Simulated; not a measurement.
# Al2C2Mg, r2SCAN: a self-consistent calculation at fixed positions

Program: an electronic-structure code (development build), plane waves with its own PAW datasets. The cell matches entry 4030910 of the Crystallography Open Database, at 0.985 times its volume per atom.

## Input

Lengths are in Å, energies in eV and positions fractional. Keys for the starting density, mixing and convergence are left out.

```yaml
crystal:
  lattice:
    - [3.359486, 0.0, 0.0]
    - [-1.679743, 2.909402, 0.0]
    - [0.0, 0.0, 5.786831]
  atoms:
    - { symbol: Al, position: [0.33333, 0.66667, 0.3773] }
    - { symbol: Al, position: [0.66667, 0.33333, 0.6227] }
    - { symbol: C, position: [0.33333, 0.66667, 0.7346] }
    - { symbol: C, position: [0.66667, 0.33333, 0.2654] }
    - { symbol: Mg, position: [0.0, 0.0, 0.0] }
kpoints:
  mp_grid: { grid: [6, 6, 3], shift: [0.0, 0.0, 0.5] }
magnetization:
  spin_polarized: false
scf:
  occupations: { method: cold, width: 0.1278 }
  lower_state_search: "off"
hamiltonian:
  pseudopotentials: { kind: paw }
  xc: r2scan
basis:
  ecutwfc: 500
```

## Result

- Free energy: -3510.9986 eV per cell, -702.1997 eV per atom (its zero depends on the PAW datasets)
- Energy extrapolated to zero smearing: -3510.9986 eV per cell
- Valence electrons: 24
- k-points at the start of the run: 17
- Spin: not polarised

Electrons near each atom are the smooth valence density's integral over a sphere (radii in Å: Al 1.40, C 1.06, Mg 1.40). The spheres may overlap, only waves up to 11 Å⁻¹ are summed, and the values aren't ionic charges.

| Atom | Electrons |
|---|---|
| Al 1 | 3.14 |
| Al 2 | 3.14 |
| C 3 | 3.97 |
| C 4 | 3.97 |
| Mg 5 | 9.04 |

Long-wave Fourier components of the smooth valence density, as its integral over the cell times exp(-iG·r), in electrons:

| h k l | d, Å | Re | Im |
|---|---|---|---|
| 0 0 1 | 5.787 | 5.36 | 0.00 |
| 0 1 0 | 2.909 | 4.06 | 0.00 |
| 1 0 0 | 2.909 | 4.06 | 0.00 |
| 1 -1 0 | 2.909 | 4.06 | 0.00 |
| 0 0 2 | 2.893 | 2.21 | 0.00 |
| 0 1 1 | 2.599 | 3.68 | 0.00 |
| 0 1 -1 | 2.599 | 10.4 | 0.00 |
| 1 0 1 | 2.599 | 10.4 | 0.00 |
| 1 0 -1 | 2.599 | 3.68 | 0.00 |
| 1 -1 1 | 2.599 | 3.68 | 0.00 |
| 1 -1 -1 | 2.599 | 10.4 | 0.00 |
| 0 1 2 | 2.052 | 7.66 | 0.00 |
| 0 1 -2 | 2.052 | 6.44 | 0.00 |
| 1 0 2 | 2.052 | 6.44 | 0.00 |

This state isn't known to be the ground state.
